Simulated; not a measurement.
# S2O8Co2, a composed functional: a self-consistent calculation at fixed positions

Program: an electronic-structure code (development build), plane waves with its own PAW datasets. The cell matches entry 2310569 of the Crystallography Open Database, at 0.979 times its volume per atom.

## Input

Lengths are in Å, energies in eV and positions fractional. Keys for the starting density, mixing and convergence are left out.

```yaml
crystal:
  lattice:
    - [8.607582, 0.0, 0.0]
    - [0.0, 6.651765, 0.0]
    - [-0.525668, 0.0, 4.686416]
  atoms:
    - { symbol: S, position: [0.32, 0.25, 0.98] }
    - { symbol: S, position: [0.68, 0.75, 0.02] }
    - { symbol: O, position: [0.38, 0.25, 0.71] }
    - { symbol: O, position: [0.62, 0.75, 0.29] }
    - { symbol: Co, position: [0.0, 0.0, 0.0] }
    - { symbol: Co, position: [0.0, 0.5, 0.0] }
    - { symbol: O, position: [0.15, 0.25, 0.92] }
    - { symbol: O, position: [0.85, 0.75, 0.08] }
    - { symbol: O, position: [0.38, 0.07, 0.12] }
    - { symbol: O, position: [0.62, 0.57, 0.88] }
    - { symbol: O, position: [0.62, 0.93, 0.88] }
    - { symbol: O, position: [0.38, 0.43, 0.12] }
kpoints:
  mp_grid: { grid: [2, 3, 4], shift: [0.0, 0.5, 0.0] }
magnetization:
  spin_polarized: false
scf:
  occupations: { method: fermi_dirac, width: 0.0353 }
  lower_state_search: "off"
hamiltonian:
  pseudopotentials: { kind: paw }
  xc:
    exchange: { pbe: { weight: 1.0, kappa: 1.088, mu: 0.1573 } }
    correlation: { pbe: { weight: 1.0, beta: 0.0548 } }
basis:
  ecutwfc: 420
```

## Result

- Free energy: -16485.9880 eV per cell, -1373.8323 eV per atom (its zero depends on the PAW datasets)
- Energy extrapolated to zero smearing: -16485.8827 eV per cell
- Valence electrons: 94
- k-points at the start of the run: 12
- Spin: not polarised

Electrons near each atom are the smooth valence density's integral over a sphere (radii in Å: S 1.32, O 0.95, Co 1.39). The spheres may overlap, only waves up to 11 Å⁻¹ are summed, and the values aren't ionic charges.

| Atom | Electrons |
|---|---|
| S 1 | 11.00 |
| S 2 | 11.00 |
| O 3 | 5.88 |
| O 4 | 5.88 |
| Co 5 | 15.85 |
| Co 6 | 15.85 |
| O 7 | 5.94 |
| O 8 | 5.94 |
| O 9 | 5.88 |
| O 10 | 5.88 |
| O 11 | 5.88 |
| O 12 | 5.88 |

Long-wave Fourier components of the smooth valence density, as the integral over the cell of the density times exp(-iG·r), in electrons:

| h k l | d, Å | Re | Im |
|---|---|---|---|
| 1 0 0 | 8.554 | 8.75 | 0.00 |
| 1 1 0 | 5.251 | -30.3 | 0.00 |
| 1 -1 0 | 5.251 | 30.3 | 0.00 |
| 0 0 1 | 4.686 | 59.1 | 0.00 |
| 1 0 -1 | 4.318 | 19.9 | 0.00 |
| 2 0 0 | 4.277 | 22.8 | 0.00 |
| 1 0 1 | 3.930 | 23.4 | 0.00 |
| 0 1 1 | 3.831 | 9.50 | 0.00 |
| 0 1 -1 | 3.831 | -9.50 | 0.00 |
| 1 1 -1 | 3.622 | -14.4 | 0.00 |
| 1 -1 -1 | 3.622 | 14.4 | 0.00 |
| 2 1 0 | 3.598 | 13.2 | 0.00 |
| 2 -1 0 | 3.598 | -13.2 | 0.00 |
| 1 1 1 | 3.383 | -14.3 | 0.00 |

This state isn't known to be the ground state. Spin polarisation was switched off, and a magnetic state may lie much lower.
